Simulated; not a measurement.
# BeF2, a composed functional: a self-consistent calculation at fixed positions

Program: an electronic-structure code (development build), plane waves with its own PAW datasets. The cell is a known structure type with other elements put in, then strained and with its atoms displaced. It was generated, and needn't be a real material.

## Input

Lengths are in Å, energies in eV and positions fractional. Keys for the starting density, mixing and convergence are left out.

```yaml
crystal:
  lattice:
    - [0.007899, 2.374232, 2.372337]
    - [2.377027, 0.004593, 2.375643]
    - [2.37774, 2.378252, 0.003879]
  atoms:
    - { symbol: Be, position: [0.050321, 0.97894, 0.988354] }
    - { symbol: F, position: [0.243578, 0.355611, 0.199674] }
    - { symbol: F, position: [0.791174, 0.693905, 0.752086] }
kpoints:
  mp_grid: { grid: [4, 4, 4], shift: [0, 0, 0] }
magnetization:
  spin_polarized: false
scf:
  occupations: { method: fermi_dirac, width: 0.0195 }
hamiltonian:
  pseudopotentials: { kind: paw }
  xc: { exchange: pbesol, correlation: pbesol, exx: { coeff: 0.379 } }
basis:
  ecutwfc: 420
```

## Result

The hybrid ran on the mesh above. Its free energy and density were then corrected to a 7×7×7 mesh, by adding the change that a PBEsol run showed between the two meshes.

- Free energy: -1700.3700 eV per cell, -566.7900 eV per atom (its zero depends on the PAW datasets)
- Valence electrons: 16
- k-points at the start of the run: 36
- Spin: not polarised

Electrons near each atom are the smooth valence density's integral over a sphere (radii in Å: Be 1.31, F 0.96). The spheres may overlap, only waves up to 11 Å⁻¹ are summed, and the values aren't ionic charges.

| Atom | Electrons |
|---|---|
| Be 1 | 1.85 |
| F 2 | 6.81 |
| F 3 | 6.78 |

Long-wave Fourier components of the smooth valence density, as its integral over the cell times exp(-iG·r), in electrons:

| h k l | d, Å | Re | Im |
|---|---|---|---|
| 1 1 1 | 2.747 | 2.22 | -0.24 |
| 0 0 1 | 2.741 | 1.91 | 0.26 |
| 0 1 0 | 2.740 | -4.88 | 0.85 |
| 1 0 0 | 2.734 | 1.74 | -0.25 |
| 1 0 1 | 2.374 | -8.93 | -0.45 |
| 0 1 1 | 2.373 | -8.85 | 0.10 |
| 1 1 0 | 2.372 | -8.48 | 2.33 |
| 1 1 2 | 1.681 | 6.39 | 0.24 |
| 1 2 1 | 1.680 | 4.64 | -1.28 |
| 2 1 1 | 1.678 | 6.21 | -1.41 |
| 0 1 -1 | 1.678 | 4.68 | -1.49 |
| 1 -1 0 | 1.675 | 4.95 | 0.24 |
| 1 0 -1 | 1.675 | 6.14 | -1.64 |
| 1 2 2 | 1.434 | -2.55 | 0.30 |

This state isn't known to be the ground state.
